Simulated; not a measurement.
# Ag2S4Fe2, PBE: a self-consistent calculation at fixed positions

Program: an electronic-structure code (development build), plane waves with its own PAW datasets. The cell matches entry 1509337 of the Crystallography Open Database, at 1.039 times its volume per atom.

## Input

Lengths are in Å, energies in eV and positions fractional. Keys for the starting density, mixing and convergence are left out.

```yaml
crystal:
  lattice:
    - [0.0, 5.732467, 0.0]
    - [5.732467, 0.0, 0.0]
    - [2.866233, 2.866233, -5.215937]
  atoms:
    - { symbol: Ag, position: [0.0, 0.0, 0.0] }
    - { symbol: Ag, position: [0.75, 0.25, 0.5] }
    - { symbol: S, position: [0.375, 0.415, 0.75] }
    - { symbol: S, position: [0.585, 0.125, 0.25] }
    - { symbol: S, position: [0.875, 0.835, 0.75] }
    - { symbol: S, position: [0.165, 0.625, 0.25] }
    - { symbol: Fe, position: [0.5, 0.5, 0.0] }
    - { symbol: Fe, position: [0.25, 0.75, 0.5] }
kpoints:
  mp_grid: { grid: [4, 4, 4], shift: [0.0, 0.0, 0.5] }
magnetization:
  spin_polarized: false
scf:
  occupations: { method: fermi_dirac }
  lower_state_search: "off"
hamiltonian:
  pseudopotentials: { kind: paw }
  xc: pbe
basis:
  ecutwfc: 420
```

## Result

- Free energy: -27750.8222 eV per cell, -3468.8528 eV per atom (its zero depends on the PAW datasets)
- Energy extrapolated to zero smearing: -27750.6638 eV per cell
- Valence electrons: 94
- k-points at the start of the run: 11
- Spin: not polarised

Electrons near each atom are the smooth valence density's integral over a sphere (radii in Å: Ag 1.40, S 1.32, Fe 1.40). The spheres may overlap, only waves up to 11 Å⁻¹ are summed, and the values aren't ionic charges.

| Atom | Electrons |
|---|---|
| Ag 1 | 18.01 |
| Ag 2 | 18.01 |
| S 3 | 5.35 |
| S 4 | 5.35 |
| S 5 | 5.35 |
| S 6 | 5.35 |
| Fe 7 | 15.72 |
| Fe 8 | 15.72 |

Long-wave Fourier components of the smooth valence density, as its integral over the cell times exp(-iG·r), in electrons:

| h k l | d, Å | Re | Im |
|---|---|---|---|
| 0 1 0 | 5.024 | 0.66 | -0.66 |
| 0 1 1 | 5.024 | 0.66 | 0.66 |
| 1 0 0 | 5.024 | 0.66 | 0.66 |
| 1 0 1 | 5.024 | 0.66 | -0.66 |
| 1 1 0 | 3.201 | 49.9 | 11.1 |
| 1 1 2 | 3.201 | 49.9 | -11.1 |
| 1 -1 1 | 3.201 | 49.9 | 11.1 |
| 1 -1 -1 | 3.201 | 49.9 | -11.1 |
| 0 1 2 | 2.973 | 2.14 | -2.14 |
| 0 1 -1 | 2.973 | 2.14 | 2.14 |
| 1 0 2 | 2.973 | 2.14 | 2.14 |
| 1 0 -1 | 2.973 | 2.14 | -2.14 |
| 0 2 1 | 2.866 | 37.7 | 0.00 |
| 2 0 1 | 2.866 | 37.7 | 0.00 |

This state isn't known to be the ground state.
